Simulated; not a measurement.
# TiSi2, r2SCANh: a self-consistent calculation at fixed positions

Program: an electronic-structure code (development build), plane waves with its own PAW datasets. The cell matches entry 1009012 of the Crystallography Open Database, at 1.036 times its volume per atom.

## Input

Lengths are in Å, energies in eV and positions fractional. Keys for the starting density, mixing and convergence are left out.

```yaml
crystal:
  lattice:
    - [-2.240638, 2.418249, 0.0]
    - [2.240638, 0.0, 4.593611]
    - [2.240638, 2.418249, 0.0]
  atoms:
    - { symbol: Ti, position: [0.0, 0.0, 0.0], spin: 1.0 }
    - { symbol: Si, position: [0.322, 0.644, 0.678] }
    - { symbol: Si, position: [0.678, 0.356, 0.322] }
kpoints:
  mp_grid: { grid: [4, 2, 4], shift: [0, 0, 0] }
magnetization:
  spin_polarized: true
scf:
  occupations: { method: fermi_dirac }
hamiltonian:
  pseudopotentials: { kind: paw }
  xc: r2scanh
basis:
  ecutwfc: 500
```

## Result

The hybrid ran on the mesh above. Its free energy and density were then corrected to a 6×4×6 mesh, by adding the change that an r2SCAN run showed between the two meshes.

- Free energy: -3782.1529 eV per cell, -1260.7176 eV per atom (its zero depends on the PAW datasets)
- Valence electrons: 20
- k-points at the start of the run: 14
- Spin: collinear, with every site's spin moment under 0.01 μB

Electrons near each atom are the smooth valence density's integral over a sphere (radii in Å: Ti 1.40, Si 1.40). The spheres may overlap, only waves up to 11 Å⁻¹ are summed, and the values aren't ionic charges.

| Atom | Electrons |
|---|---|
| Ti 1 | 10.73 |
| Si 2 | 3.27 |
| Si 3 | 3.27 |

Long-wave Fourier components of the smooth valence density, as its integral over the cell times exp(-iG·r), in electrons:

| h k l | d, Å | Re | Im |
|---|---|---|---|
| 0 1 0 | 4.594 | 6.56 | 0.00 |
| 0 0 1 | 3.095 | 6.42 | 0.00 |
| 0 1 1 | 3.095 | 6.42 | 0.00 |
| 1 0 0 | 3.095 | 6.42 | 0.00 |
| 1 -1 0 | 3.095 | 6.42 | 0.00 |
| 1 0 1 | 2.418 | 6.69 | 0.00 |
| 0 2 0 | 2.297 | 5.43 | 0.00 |
| 0 1 -1 | 2.241 | 5.82 | 0.00 |
| 0 2 1 | 2.241 | 5.81 | 0.00 |
| 1 1 0 | 2.241 | 5.82 | 0.00 |
| 1 -2 0 | 2.241 | 5.81 | 0.00 |
| 1 -1 -1 | 2.241 | 5.76 | 0.00 |
| 1 1 1 | 2.140 | 4.97 | 0.00 |
| 1 -1 1 | 2.140 | 4.97 | 0.00 |

This state isn't known to be the ground state.
